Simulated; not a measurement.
# Ba2Ti2O6, PBE +U: a self-consistent calculation at fixed positions

Program: an electronic-structure code (development build), plane waves with its own PAW datasets. The cell matches entry 9016084 of the Crystallography Open Database, at 1.024 times its volume per atom.

## Input

Lengths are in Å, energies in eV and positions fractional. Keys for the starting density, mixing and convergence are left out.

```yaml
crystal:
  lattice:
    - [-4.01524326, -2.8592269, 2.8680453]
    - [-4.01524326, 2.8592269, -2.8680453]
    - [0.0, 2.8592269, 2.8680453]
  atoms:
    - { symbol: Ba, position: [0.0, 0.0, 0.0] }
    - { symbol: Ba, position: [0.5, 0.5, 0.0] }
    - { symbol: Ti, position: [0.00395, 0.49605, 0.5079] }
    - { symbol: Ti, position: [0.50395, 0.99605, 0.5079] }
    - { symbol: O, position: [0.24605, 0.75395, 0.4921] }
    - { symbol: O, position: [0.74605, 0.25395, 0.4921] }
    - { symbol: O, position: [0.246855, 0.253145, 0.50251] }
    - { symbol: O, position: [0.746855, 0.753145, 0.50251] }
    - { symbol: O, position: [0.001255, 0.498745, 0.99371] }
    - { symbol: O, position: [0.501255, 0.998745, 0.99371] }
kpoints:
  mp_grid: { grid: [3, 3, 5], shift: [0.5, 0.5, 0.5] }
magnetization:
  spin_polarized: false
scf:
  occupations: { method: fermi_dirac }
hamiltonian:
  pseudopotentials: { kind: paw }
  xc: pbe
  hubbard:
    projectors: all-electron-ortho-atomic
    sites: [{ species: Ti, l: d, u_eff: 4.14 }]
basis:
  ecutwfc: 420
```

## Result

- Free energy: -20311.9785 eV per cell, -2031.1979 eV per atom (its zero depends on the PAW datasets)
- Energy extrapolated to zero smearing: -20311.9785 eV per cell
- Valence electrons: 80
- k-points at the start of the run: 16
- Spin: not polarised

Electrons near each atom are the smooth valence density's integral over a sphere (radii in Å: Ba 1.40, Ti 1.40, O 0.95). The spheres may overlap, only waves up to 11 Å⁻¹ are summed, and the values aren't ionic charges.

| Atom | Electrons |
|---|---|
| Ba 1 | 7.44 |
| Ba 2 | 7.44 |
| Ti 3 | 11.47 |
| Ti 4 | 11.47 |
| O 5 | 5.71 |
| O 6 | 5.71 |
| O 7 | 5.71 |
| O 8 | 5.71 |
| O 9 | 5.71 |
| O 10 | 5.71 |

Eigenvalues of the Hubbard occupation matrices (for one spin):

- Ti 3 3d: 0.17 0.17 0.17 0.29 0.29
- Ti 4 3d: 0.17 0.17 0.17 0.29 0.29

Long-wave Fourier components of the smooth valence density, as its integral over the cell times exp(-iG·r), in electrons:

| h k l | d, Å | Re | Im |
|---|---|---|---|
| 0 0 1 | 4.050 | -16.9 | 0.93 |
| 1 -1 0 | 4.050 | -16.9 | 0.93 |
| 1 1 0 | 4.015 | -16.9 | 0.00 |
| 1 -1 1 | 2.868 | 11.0 | -0.95 |
| 1 -1 -1 | 2.859 | 11.1 | 0.00 |
| 0 2 0 | 2.851 | 11.0 | 1.62 |
| 1 1 1 | 2.851 | 11.0 | -1.62 |
| 1 1 -1 | 2.851 | 11.0 | 1.62 |
| 2 0 0 | 2.851 | 11.0 | -1.62 |
| 0 2 -1 | 2.334 | 14.5 | -2.25 |
| 2 0 1 | 2.334 | 14.5 | 2.25 |
| 0 2 1 | 2.329 | 14.4 | 0.00 |
| 2 0 -1 | 2.329 | 14.4 | 0.00 |
| 0 0 2 | 2.025 | 30.1 | -0.02 |

This state isn't known to be the ground state.
